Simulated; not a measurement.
# KCdO6N3Ir, r2SCAN: a self-consistent calculation at fixed positions

Program: an electronic-structure code (development build), plane waves with its own PAW datasets. The cell is a crystal's, with a point defect. It was generated, and needn't be a real material.

## Input

Lengths are in Å, energies in eV and positions fractional. Keys for the starting density, mixing and convergence are left out.

```yaml
crystal:
  lattice:
    - [3.82055, 2.24191, 3.088949]
    - [-3.901318, 2.307732, 3.142276]
    - [0.01662, -4.600012, 3.151876]
  atoms:
    - { symbol: K, position: [0.626025, 0.635481, 0.642502] }
    - { symbol: Cd, position: [0.108954, 0.111406, 0.106361] }
    - { symbol: O, position: [0.923043, 0.158386, 0.679761] }
    - { symbol: O, position: [0.692662, 0.921824, 0.163201] }
    - { symbol: O, position: [0.150842, 0.677291, 0.918497] }
    - { symbol: "N", position: [0.127358, 0.173267, 0.555307] }
    - { symbol: "N", position: [0.5494, 0.118149, 0.159441] }
    - { symbol: "N", position: [0.19154, 0.55515, 0.126415] }
    - { symbol: O, position: [0.317617, 0.154155, 0.696469] }
    - { symbol: O, position: [0.680513, 0.326455, 0.173936] }
    - { symbol: O, position: [0.156252, 0.687355, 0.319088] }
    - { symbol: Ir, position: [0.399473, 0.806743, 0.158657] }
kpoints:
  mp_grid: { grid: [4, 3, 3], shift: [0.0, 0.5, 0.5] }
magnetization:
  spin_polarized: false
scf:
  occupations: { method: fermi_dirac }
  lower_state_search: "off"
hamiltonian:
  pseudopotentials: { kind: paw }
  xc: r2scan
basis:
  ecutwfc: 500
```

## Result

- Free energy: -26305.3947 eV per cell, -2192.1162 eV per atom (its zero depends on the PAW datasets)
- Energy extrapolated to zero smearing: -26305.2993 eV per cell
- Valence electrons: 97
- k-points at the start of the run: 19
- Spin: not polarised

Electrons near each atom are the smooth valence density's integral over a sphere (radii in Å: K 1.40, Cd 1.40, O 0.95, N 1.02, Ir 1.40). The spheres may overlap, only waves up to 11 Å⁻¹ are summed, and the values aren't ionic charges.

| Atom | Electrons |
|---|---|
| K 1 | 7.81 |
| Cd 2 | 18.80 |
| O 3 | 5.83 |
| O 4 | 6.17 |
| O 5 | 5.86 |
| N 6 | 5.67 |
| N 7 | 5.80 |
| N 8 | 5.99 |
| O 9 | 5.88 |
| O 10 | 5.76 |
| O 11 | 6.18 |
| Ir 12 | 18.25 |

Long-wave Fourier components of the smooth valence density, as its integral over the cell times exp(-iG·r), in electrons:

| h k l | d, Å | Re | Im |
|---|---|---|---|
| 0 0 1 | 5.574 | 21.9 | -24.1 |
| 0 1 0 | 5.514 | 18.4 | 0.71 |
| 1 0 0 | 5.400 | 1.91 | -21.3 |
| 0 1 -1 | 3.970 | 2.17 | 11.6 |
| 1 0 -1 | 3.912 | 9.47 | -15.2 |
| 0 1 1 | 3.871 | 16.6 | -6.71 |
| 1 -1 0 | 3.860 | 0.11 | 9.25 |
| 1 1 0 | 3.855 | 8.42 | -21.1 |
| 1 0 1 | 3.845 | -6.10 | -5.81 |
| 1 1 -1 | 3.216 | 5.41 | 4.42 |
| 1 -1 1 | 3.182 | -2.15 | 16.9 |
| 1 -1 -1 | 3.165 | -11.5 | -11.1 |
| 1 1 1 | 3.127 | 4.01 | -7.76 |
| 0 0 2 | 2.787 | -11.5 | -38.8 |

This state isn't known to be the ground state.
